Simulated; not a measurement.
# S4Ag2GeBa, PBE: a self-consistent calculation at fixed positions

Program: an electronic-structure code (development build), plane waves with its own PAW datasets. The cell is a crystal's, with a point defect. It was generated, and needn't be a real material.

## Input

Lengths are in Å, energies in eV and positions fractional. Keys for the starting density, mixing and convergence are left out.

```yaml
crystal:
  lattice:
    - [-3.374514, 3.43759, 3.913707]
    - [3.238729, -3.33924, 3.714297]
    - [3.510037, 3.474763, -3.829943]
  atoms:
    - { symbol: S, position: [0.505551, 0.497787, 0.007133] }
    - { symbol: Ag, position: [0.7419, 0.247472, 0.486305] }
    - { symbol: Ag, position: [0.2312, 0.72603, 0.473748] }
    - { symbol: Ge, position: [0.52577, 0.5496, 0.380537] }
    - { symbol: S, position: [0.463234, 0.847047, 0.983255] }
    - { symbol: S, position: [0.143144, 0.136137, 0.621875] }
    - { symbol: S, position: [0.830494, 0.455271, 0.993283] }
    - { symbol: Ba, position: [0.989028, 0.00428, 0.001351] }
kpoints:
  mp_grid: { grid: [4, 4, 4], shift: [0.5, 0.5, 0.5] }
magnetization:
  spin_polarized: false
scf:
  occupations: { method: fermi_dirac }
  lower_state_search: "off"
hamiltonian:
  pseudopotentials: { kind: paw }
  xc: pbe
basis:
  ecutwfc: 420
```

## Result

- Free energy: -29035.0457 eV per cell, -3629.3807 eV per atom (its zero depends on the PAW datasets)
- Energy extrapolated to zero smearing: -29034.9972 eV per cell
- Valence electrons: 86
- k-points at the start of the run: 32
- Spin: not polarised

Electrons near each atom are the smooth valence density's integral over a sphere (radii in Å: S 1.32, Ag 1.40, Ge 1.40, Ba 1.40). The spheres may overlap, only waves up to 11 Å⁻¹ are summed, and the values aren't ionic charges.

| Atom | Electrons |
|---|---|
| S 1 | 5.60 |
| Ag 2 | 18.01 |
| Ag 3 | 18.10 |
| Ge 4 | 13.14 |
| S 5 | 5.32 |
| S 6 | 5.32 |
| S 7 | 5.41 |
| Ba 8 | 7.40 |

Long-wave Fourier components of the smooth valence density, as the integral over the cell of the density times exp(-iG·r), in electrons:

| h k l | d, Å | Re | Im |
|---|---|---|---|
| 1 0 0 | 5.186 | -8.02 | 2.03 |
| 1 0 -1 | 5.142 | 3.14 | -5.24 |
| 0 1 -1 | 5.053 | 3.06 | -8.21 |
| 0 1 0 | 4.963 | -10.2 | 2.30 |
| 0 0 1 | 4.925 | -24.5 | -8.71 |
| 1 -1 0 | 4.730 | -11.8 | 1.76 |
| 1 1 -1 | 3.811 | -29.0 | 5.77 |
| 1 -1 1 | 3.453 | 21.2 | -2.69 |
| 1 -1 -1 | 3.371 | 18.8 | 1.02 |
| 2 0 -1 | 3.032 | 26.5 | 15.6 |
| 1 1 -2 | 3.025 | 27.7 | -16.0 |
| 1 1 0 | 3.003 | 37.2 | -7.67 |
| 0 2 -1 | 2.908 | 28.2 | 15.9 |
| 1 0 1 | 2.899 | 6.05 | 9.20 |

This state isn't known to be the ground state.
